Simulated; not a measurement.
# FeBr2, LC-ωPBE: a self-consistent calculation at fixed positions

Program: an electronic-structure code (development build), plane waves with its own PAW datasets. The cell matches entry 9014284 of the Crystallography Open Database, at 0.998 times its volume per atom.

## Input

Lengths are in Å, energies in eV and positions fractional. Keys for the starting density, mixing and convergence are left out.

```yaml
crystal:
  lattice:
    - [3.76986343, 0.0, 0.0]
    - [-1.88493172, 3.26479968, 0.0]
    - [0.0, 0.0, 6.21947512]
  atoms:
    - { symbol: Fe, position: [0.0, 0.0, 0.0], spin: 4.0 }
    - { symbol: Br, position: [0.33333, 0.66667, 0.25] }
    - { symbol: Br, position: [0.66667, 0.33333, 0.75] }
kpoints:
  mp_grid: { grid: [6, 6, 3], shift: [0, 0, 0] }
magnetization:
  spin_polarized: true
scf:
  occupations: { method: fermi_dirac }
hamiltonian:
  pseudopotentials: { kind: paw }
  xc: lc_wpbe
basis:
  ecutwfc: 420
```

## Result

- Free energy: -10051.1057 eV per cell, -3350.3686 eV per atom (its zero depends on the PAW datasets)
- Energy extrapolated to zero smearing: -10051.1057 eV per cell
- Valence electrons: 30
- k-points at the start of the run: 17
- Spin: collinear
- Total spin moment of the cell: about 4.0 μB

Electrons near each atom are the smooth valence density's integral over a sphere (radii in Å: Fe 1.40, Br 1.40). The spheres may overlap, only waves up to 11 Å⁻¹ are summed, and the values aren't ionic charges. The spin moments are the program's own, from other spheres that don't overlap.

| Atom | Electrons | Spin moment, μB |
|---|---|---|
| Fe 1 | 14.85 | 3.68 |
| Br 2 | 6.15 | 0.09 |
| Br 3 | 6.15 | 0.09 |

Long-wave Fourier components of the smooth valence density, as its integral over the cell times exp(-iG·r), in electrons:

| h k l | d, Å | Re | Im |
|---|---|---|---|
| 0 0 1 | 6.220 | 14.4 | 0.00 |
| 1 0 0 | 3.265 | 8.42 | 0.00 |
| 0 1 0 | 3.265 | 8.38 | 0.00 |
| 1 -1 0 | 3.265 | 8.38 | 0.00 |
| 0 0 2 | 3.110 | 5.40 | 0.00 |
| 0 1 1 | 2.891 | 15.6 | 0.00 |
| 0 1 -1 | 2.891 | 6.32 | 0.00 |
| 1 0 1 | 2.891 | 6.43 | 0.00 |
| 1 0 -1 | 2.891 | 15.5 | 0.00 |
| 1 -1 1 | 2.891 | 15.6 | 0.00 |
| 1 -1 -1 | 2.891 | 6.32 | 0.00 |
| 0 1 2 | 2.252 | 10.8 | 0.00 |
| 0 1 -2 | 2.252 | 10.6 | 0.00 |
| 1 0 2 | 2.252 | 10.8 | 0.00 |

This state isn't known to be the ground state.
